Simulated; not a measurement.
# Cu2S2Fe2O2, PBE +U: a self-consistent calculation at fixed positions

Program: an electronic-structure code (development build), plane waves with its own PAW datasets. The cell matches entry 7129253 of the Crystallography Open Database, at 1.046 times its volume per atom.

## Input

Lengths are in Å, energies in eV and positions fractional. Keys for the starting density, mixing and convergence are left out.

```yaml
crystal:
  lattice:
    - [3.87907782, 0.0, 0.0]
    - [0.0, 3.87907782, 0.0]
    - [0.0, 0.0, 8.77433417]
  atoms:
    - { symbol: Cu, position: [0.75, 0.25, 0.5] }
    - { symbol: Cu, position: [0.25, 0.75, 0.5] }
    - { symbol: S, position: [0.25, 0.25, 0.3442] }
    - { symbol: S, position: [0.75, 0.75, 0.6558] }
    - { symbol: Fe, position: [0.25, 0.75, 0.0] }
    - { symbol: Fe, position: [0.75, 0.25, 0.0] }
    - { symbol: O, position: [0.25, 0.25, 0.9256] }
    - { symbol: O, position: [0.75, 0.75, 0.0744] }
kpoints:
  mp_grid: { grid: [5, 5, 2], shift: [0.5, 0.5, 0.0] }
magnetization:
  spin_polarized: true
scf:
  occupations: { method: fermi_dirac }
hamiltonian:
  pseudopotentials: { kind: paw }
  xc: pbe
  hubbard:
    projectors: all-electron-ortho-atomic
    sites: [{ species: Cu, l: d, u_eff: 6.28 }]
basis:
  ecutwfc: 420
```

## Result

- Free energy: -25146.8983 eV per cell, -3143.3623 eV per atom (its zero depends on the PAW datasets)
- Energy extrapolated to zero smearing: -25146.8063 eV per cell
- Valence electrons: 94
- k-points at the start of the run: 12
- Spin: collinear
- Total spin moment of the cell: about 8.7 μB

Electrons near each atom are the smooth valence density's integral over a sphere (radii in Å: Cu 1.40, S 1.32, Fe 1.40, O 0.95). The spheres may overlap, only waves up to 11 Å⁻¹ are summed, and the values aren't ionic charges. The spin moments are the program's own, from other spheres that don't overlap.

| Atom | Electrons | Spin moment, μB |
|---|---|---|
| Cu 1 | 18.66 | 0.03 |
| Cu 2 | 18.66 | 0.03 |
| S 3 | 5.26 | 0.08 |
| S 4 | 5.26 | 0.08 |
| Fe 5 | 15.43 | 3.44 |
| Fe 6 | 15.43 | 3.44 |
| O 7 | 5.65 | 0.38 |
| O 8 | 5.65 | 0.38 |

Long-wave Fourier components of the smooth valence density, as its integral over the cell times exp(-iG·r), in electrons:

| h k l | d, Å | Re | Im |
|---|---|---|---|
| 0 0 1 | 8.774 | -2.05 | 0.00 |
| 0 0 2 | 4.387 | 62.7 | 0.00 |
| 0 1 1 | 3.548 | -1.02 | 0.00 |
| 0 1 -1 | 3.548 | 1.02 | 0.00 |
| 1 0 1 | 3.548 | -1.02 | 0.00 |
| 1 0 -1 | 3.548 | 1.02 | 0.00 |
| 0 0 3 | 2.925 | -0.18 | 0.00 |
| 0 1 2 | 2.906 | 11.5 | 0.00 |
| 0 1 -2 | 2.906 | -11.5 | 0.00 |
| 1 0 2 | 2.906 | 11.5 | 0.00 |
| 1 0 -2 | 2.906 | -11.5 | 0.00 |
| 1 1 0 | 2.743 | 36.4 | 0.00 |
| 1 -1 0 | 2.743 | -36.4 | 0.00 |
| 1 1 1 | 2.618 | -11.6 | 0.00 |

This state isn't known to be the ground state.
